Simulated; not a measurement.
# Sr4O3, PBE: a self-consistent calculation at fixed positions

Program: an electronic-structure code (development build), plane waves with its own PAW datasets. The cell is a crystal's, with a point defect. It was generated, and needn't be a real material.

## Input

Lengths are in Å, energies in eV and positions fractional. Keys for the starting density, mixing and convergence are left out.

```yaml
crystal:
  lattice:
    - [-2.572808, 0.010266, 2.472712]
    - [2.604615, -4.543117, 2.483988]
    - [2.653164, 4.612197, 2.573599]
  atoms:
    - { symbol: Sr, position: [0.065237, 0.02901, 0.005839] }
    - { symbol: Sr, position: [0.012714, 0.495528, 0.505817] }
    - { symbol: Sr, position: [0.528332, 0.029275, 0.48633] }
    - { symbol: Sr, position: [0.504329, 0.46767, 0.962247] }
    - { symbol: O, position: [0.086898, 0.254518, 0.734218] }
    - { symbol: O, position: [0.925455, 0.744922, 0.231746] }
    - { symbol: O, position: [0.455879, 0.762452, 0.767618] }
kpoints:
  mp_grid: { grid: [5, 3, 3], shift: [0.0, 0.0, 0.0] }
magnetization:
  spin_polarized: false
scf:
  occupations: { method: tetrahedron }
  lower_state_search: "off"
hamiltonian:
  pseudopotentials: { kind: paw }
  xc: pbe
total_charge: 1
basis:
  ecutwfc: 420
```

## Result

- Free energy: -15895.5903 eV per cell, -2270.7986 eV per atom (its zero depends on the PAW datasets)
- Valence electrons: 57
- k-points at the start of the run: 23
- Spin: not polarised

Electrons near each atom are the smooth valence density's integral over a sphere (radii in Å: Sr 1.40, O 0.95). The spheres may overlap, only waves up to 11 Å⁻¹ are summed, and the values aren't ionic charges.

| Atom | Electrons |
|---|---|
| Sr 1 | 8.27 |
| Sr 2 | 8.30 |
| Sr 3 | 8.18 |
| Sr 4 | 8.36 |
| O 5 | 5.80 |
| O 6 | 5.61 |
| O 7 | 5.63 |

Long-wave Fourier components of the smooth valence density, as its integral over the cell times exp(-iG·r), in electrons:

| h k l | d, Å | Re | Im |
|---|---|---|---|
| 0 0 1 | 5.759 | 0.57 | 6.80 |
| 0 1 0 | 5.646 | -0.04 | 1.24 |
| 0 1 -1 | 4.577 | -5.33 | 2.82 |
| 0 1 1 | 3.644 | 5.55 | -1.07 |
| 1 0 0 | 3.566 | 3.62 | -3.28 |
| 1 0 -1 | 3.069 | -6.66 | 3.38 |
| 1 -1 0 | 3.063 | 2.52 | 2.47 |
| 1 0 1 | 2.996 | 5.00 | -7.04 |
| 1 1 0 | 2.969 | -4.36 | -4.21 |
| 0 0 2 | 2.880 | 4.02 | 1.22 |
| 0 1 -2 | 2.835 | 0.64 | -5.57 |
| 0 2 0 | 2.823 | 3.15 | -0.47 |
| 1 -1 1 | 2.822 | 5.07 | -2.92 |
| 1 1 -1 | 2.804 | 4.44 | -4.66 |

This state isn't known to be the ground state.
